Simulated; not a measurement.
# Mg2Sb2Ba, PBEsol: a self-consistent calculation at fixed positions

Program: an electronic-structure code (development build), plane waves with its own PAW datasets. The cell is strained, with displaced atoms. It was generated, and needn't be a real material.

## Input

Lengths are in Å, energies in eV and positions fractional. Keys for the starting density, mixing and convergence are left out.

```yaml
crystal:
  lattice:
    - [2.297021, 4.218033, -0.108948]
    - [-2.451391, 4.307158, -0.072965]
    - [-0.061103, -0.178349, 8.376336]
  atoms:
    - { symbol: Mg, position: [0.312431, 0.346975, 0.625499] }
    - { symbol: Mg, position: [0.681522, 0.662657, 0.363784] }
    - { symbol: Sb, position: [0.343931, 0.309068, 0.259409] }
    - { symbol: Sb, position: [0.682131, 0.667395, 0.748894] }
    - { symbol: Ba, position: [0.955329, 0.017067, 0.966155] }
kpoints:
  mp_grid: { grid: [5, 4, 2], shift: [0.5, 0.5, 0.5] }
magnetization:
  spin_polarized: false
scf:
  occupations: { method: fermi_dirac }
  lower_state_search: "off"
hamiltonian:
  pseudopotentials: { kind: paw }
  xc: pbesol
basis:
  ecutwfc: 420
```

## Result

- Free energy: -22506.3408 eV per cell, -4501.2682 eV per atom (its zero depends on the PAW datasets)
- Energy extrapolated to zero smearing: -22506.3405 eV per cell
- Valence electrons: 60
- k-points at the start of the run: 20
- Spin: not polarised

Electrons near each atom are the smooth valence density's integral over a sphere (radii in Å: Mg 1.40, Sb 1.40, Ba 1.40). The spheres may overlap, only waves up to 11 Å⁻¹ are summed, and the values aren't ionic charges.

| Atom | Electrons |
|---|---|
| Mg 1 | 8.79 |
| Mg 2 | 8.78 |
| Sb 3 | 13.17 |
| Sb 4 | 13.24 |
| Ba 5 | 7.37 |

Long-wave Fourier components of the smooth valence density, as its integral over the cell times exp(-iG·r), in electrons:

| h k l | d, Å | Re | Im |
|---|---|---|---|
| 0 0 1 | 8.370 | -5.40 | 1.33 |
| 1 1 0 | 4.257 | -16.5 | 1.15 |
| 0 1 0 | 4.213 | -13.0 | -1.05 |
| 0 0 2 | 4.185 | -18.7 | 3.38 |
| 1 0 0 | 4.081 | -12.0 | 2.26 |
| 1 1 -1 | 3.862 | 3.18 | -1.20 |
| 0 1 -1 | 3.774 | 20.1 | 0.69 |
| 0 1 1 | 3.752 | 1.23 | -0.33 |
| 1 1 1 | 3.730 | 18.2 | 1.07 |
| 1 0 -1 | 3.719 | 17.2 | -0.60 |
| 1 0 1 | 3.619 | 0.82 | 4.83 |
| 1 1 -2 | 3.051 | 3.58 | 0.53 |
| 0 1 -2 | 2.979 | 21.7 | -2.13 |
| 1 0 -2 | 2.973 | 24.1 | -1.40 |

This state isn't known to be the ground state.
